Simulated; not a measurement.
# Sr2S2H2, PBE: a self-consistent calculation at fixed positions

Program: an electronic-structure code (development build), plane waves with its own PAW datasets. The cell is a known structure type with other elements put in, at an estimated volume. It was generated, and needn't be a real material.

## Input

Lengths are in Å, energies in eV and positions fractional. Keys for the starting density, mixing and convergence are left out.

```yaml
crystal:
  lattice:
    - [4.041669, 0.0, 0.0]
    - [0.0, 4.041669, 0.0]
    - [0.0, 0.0, 6.853607]
  atoms:
    - { symbol: Sr, position: [0.25, 0.25, 0.204] }
    - { symbol: Sr, position: [0.75, 0.75, 0.796] }
    - { symbol: S, position: [0.25, 0.25, 0.6478] }
    - { symbol: S, position: [0.75, 0.75, 0.3522] }
    - { symbol: H, position: [0.75, 0.25, 0.0] }
    - { symbol: H, position: [0.25, 0.75, 0.0] }
kpoints:
  mp_grid: { grid: [5, 5, 3], shift: [0.5, 0.5, 0.0] }
magnetization:
  spin_polarized: false
scf:
  occupations: { method: fermi_dirac }
  lower_state_search: "off"
hamiltonian:
  pseudopotentials: { kind: paw }
  xc: pbe
basis:
  ecutwfc: 420
```

## Result

- Free energy: -8928.5746 eV per cell, -1488.0958 eV per atom (its zero depends on the PAW datasets)
- Energy extrapolated to zero smearing: -8928.4970 eV per cell
- Valence electrons: 34
- k-points at the start of the run: 12
- Spin: not polarised

Electrons near each atom are the smooth valence density's integral over a sphere (radii in Å: Sr 1.40, S 1.32, H 0.66). The spheres may overlap, only waves up to 11 Å⁻¹ are summed, and the values aren't ionic charges.

| Atom | Electrons |
|---|---|
| Sr 1 | 8.08 |
| Sr 2 | 8.08 |
| S 3 | 5.13 |
| S 4 | 5.13 |
| H 5 | 0.63 |
| H 6 | 0.63 |

Long-wave Fourier components of the smooth valence density, as its integral over the cell times exp(-iG·r), in electrons:

| h k l | d, Å | Re | Im |
|---|---|---|---|
| 0 0 1 | 6.854 | 0.46 | 0.00 |
| 0 1 1 | 3.481 | -5.17 | 0.00 |
| 0 1 -1 | 3.481 | 5.17 | 0.00 |
| 1 0 1 | 3.481 | -5.17 | 0.00 |
| 1 0 -1 | 3.481 | 5.17 | 0.00 |
| 0 0 2 | 3.427 | -9.18 | 0.00 |
| 1 1 0 | 2.858 | -12.0 | 0.00 |
| 1 -1 0 | 2.858 | 12.0 | 0.00 |
| 1 1 1 | 2.638 | 1.49 | 0.00 |
| 1 1 -1 | 2.638 | 1.49 | 0.00 |
| 1 -1 1 | 2.638 | -1.49 | 0.00 |
| 1 -1 -1 | 2.638 | -1.49 | 0.00 |
| 0 1 2 | 2.614 | -8.01 | 0.00 |
| 0 1 -2 | 2.614 | 8.01 | 0.00 |

This state isn't known to be the ground state.
